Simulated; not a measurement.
# CdBr2, r2SCAN: a self-consistent calculation at fixed positions

Program: an electronic-structure code (development build), plane waves with its own PAW datasets. The cell is a known structure type with other elements put in, then strained and with its atoms displaced. It was generated, and needn't be a real material.

## Input

Lengths are in Å, energies in eV and positions fractional. Keys for the starting density, mixing and convergence are left out.

```yaml
crystal:
  lattice:
    - [1.238925, -3.908334, -0.063382]
    - [0.031639, 2.114434, -3.350641]
    - [6.479049, 0.000776, -0.059655]
  atoms:
    - { symbol: Cd, position: [0.994319, 0.008865, 0.990583] }
    - { symbol: Br, position: [0.472734, 0.741693, 0.753536] }
    - { symbol: Br, position: [0.494266, 0.234912, 0.249015] }
kpoints:
  mp_grid: { grid: [5, 5, 3], shift: [0.0, 0.0, 0.5] }
magnetization:
  spin_polarized: false
scf:
  occupations: { method: fermi_dirac }
  lower_state_search: "off"
hamiltonian:
  pseudopotentials: { kind: paw }
  xc: r2scan
basis:
  ecutwfc: 500
```

## Result

- Free energy: -13857.0307 eV per cell, -4619.0102 eV per atom (its zero depends on the PAW datasets)
- Energy extrapolated to zero smearing: -13857.0307 eV per cell
- Valence electrons: 34
- k-points at the start of the run: 38
- Spin: not polarised

Electrons near each atom are the smooth valence density's integral over a sphere (radii in Å: Cd 1.40, Br 1.40). The spheres may overlap, only waves up to 11 Å⁻¹ are summed, and the values aren't ionic charges.

| Atom | Electrons |
|---|---|
| Cd 1 | 18.57 |
| Br 2 | 6.13 |
| Br 3 | 6.11 |

Long-wave Fourier components of the smooth valence density, as its integral over the cell times exp(-iG·r), in electrons:

| h k l | d, Å | Re | Im |
|---|---|---|---|
| 0 0 1 | 6.053 | 17.8 | 1.02 |
| 1 0 1 | 3.493 | 15.0 | 1.43 |
| 1 -1 0 | 3.433 | 13.8 | 1.30 |
| 0 1 0 | 3.378 | 14.5 | -0.79 |
| 1 0 0 | 3.333 | 7.48 | -0.20 |
| 0 1 1 | 3.236 | 7.53 | -0.39 |
| 1 -1 1 | 3.223 | 7.38 | 1.97 |
| 0 0 2 | 3.027 | 7.66 | 1.70 |
| 1 -1 -1 | 2.795 | 17.7 | 0.60 |
| 1 0 2 | 2.789 | 17.6 | 2.40 |
| 0 1 -1 | 2.728 | 17.2 | -1.07 |
| 1 0 -1 | 2.560 | 11.5 | -0.33 |
| 0 1 2 | 2.517 | 11.5 | 0.72 |
| 1 -1 2 | 2.483 | 11.5 | 2.43 |

This state isn't known to be the ground state.
